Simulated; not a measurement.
# PtSbMnSi6Ir2, a composed functional: a self-consistent calculation at fixed positions

Program: an electronic-structure code (development build), plane waves with its own PAW datasets. The cell is a stack of two films. It was generated, and needn't be a real material.

## Input

Lengths are in Å, energies in eV and positions fractional. Keys for the starting density, mixing and convergence are left out.

```yaml
crystal:
  lattice:
    - [4.435287, -0.001507, -0.049848]
    - [-2.218949, 3.821361, -0.105924]
    - [-0.12315, -0.37327, 10.845831]
  atoms:
    - { symbol: Pt, position: [0.159553, 0.109224, 0.296162] }
    - { symbol: Sb, position: [0.43593, 0.762449, 0.187414] }
    - { symbol: Mn, position: [0.181465, 0.086487, 0.035745] }
    - { symbol: Si, position: [0.319723, 0.570179, 0.448182] }
    - { symbol: Si, position: [0.094242, 0.157265, 0.747914] }
    - { symbol: Si, position: [0.300603, 0.944937, 0.442211] }
    - { symbol: Si, position: [0.669847, 0.163911, 0.748069] }
    - { symbol: Si, position: [0.840376, 0.511685, 0.438552] }
    - { symbol: Si, position: [0.698759, 0.72506, 0.735567] }
    - { symbol: Ir, position: [0.863219, 0.048972, 0.547266] }
    - { symbol: Ir, position: [0.16418, 0.728982, 0.845838] }
kpoints:
  mp_grid: { grid: [5, 5, 2], shift: [0.5, 0.5, 0.5] }
magnetization:
  spin_polarized: false
scf:
  occupations: { method: fermi_dirac }
  lower_state_search: "off"
hamiltonian:
  pseudopotentials: { kind: paw }
  xc: { exchange: { rpw86: 0.84, pbe: 0.16 }, correlation: lyp }
basis:
  ecutwfc: 420
```

## Result

- Free energy: -50849.6490 eV per cell, -4622.6954 eV per atom (its zero depends on the PAW datasets)
- Energy extrapolated to zero smearing: -50849.4498 eV per cell
- Valence electrons: 106
- k-points at the start of the run: 25
- Spin: not polarised

Electrons near each atom are the smooth valence density's integral over a sphere (radii in Å: Pt 1.40, Sb 1.40, Mn 1.40, Si 1.40, Ir 1.40). The spheres may overlap, only waves up to 11 Å⁻¹ are summed, and the values aren't ionic charges.

| Atom | Electrons |
|---|---|
| Pt 1 | 17.51 |
| Sb 2 | 13.14 |
| Mn 3 | 14.13 |
| Si 4 | 5.03 |
| Si 5 | 5.02 |
| Si 6 | 5.83 |
| Si 7 | 4.67 |
| Si 8 | 4.45 |
| Si 9 | 4.73 |
| Ir 10 | 16.55 |
| Ir 11 | 16.25 |

Long-wave Fourier components of the smooth valence density, as its integral over the cell times exp(-iG·r), in electrons:

| h k l | d, Å | Re | Im |
|---|---|---|---|
| 0 0 1 | 10.825 | -2.24 | -7.71 |
| 0 0 2 | 5.412 | -4.85 | 3.95 |
| 1 -1 0 | 3.837 | 10.4 | 4.86 |
| 1 0 0 | 3.831 | 16.2 | -26.6 |
| 0 1 0 | 3.814 | 30.9 | 4.90 |
| 0 1 -1 | 3.677 | 3.51 | 16.9 |
| 1 0 -1 | 3.674 | 8.98 | -29.9 |
| 1 -1 1 | 3.633 | -2.53 | -28.1 |
| 0 0 3 | 3.608 | -11.2 | 6.86 |
| 1 -1 -1 | 3.599 | -6.86 | 0.74 |
| 1 0 1 | 3.551 | -17.6 | -12.5 |
| 0 1 1 | 3.522 | -8.99 | 0.64 |
| 0 1 -2 | 3.223 | 11.0 | -2.60 |
| 1 0 -2 | 3.209 | -4.22 | 0.09 |

This state isn't known to be the ground state.
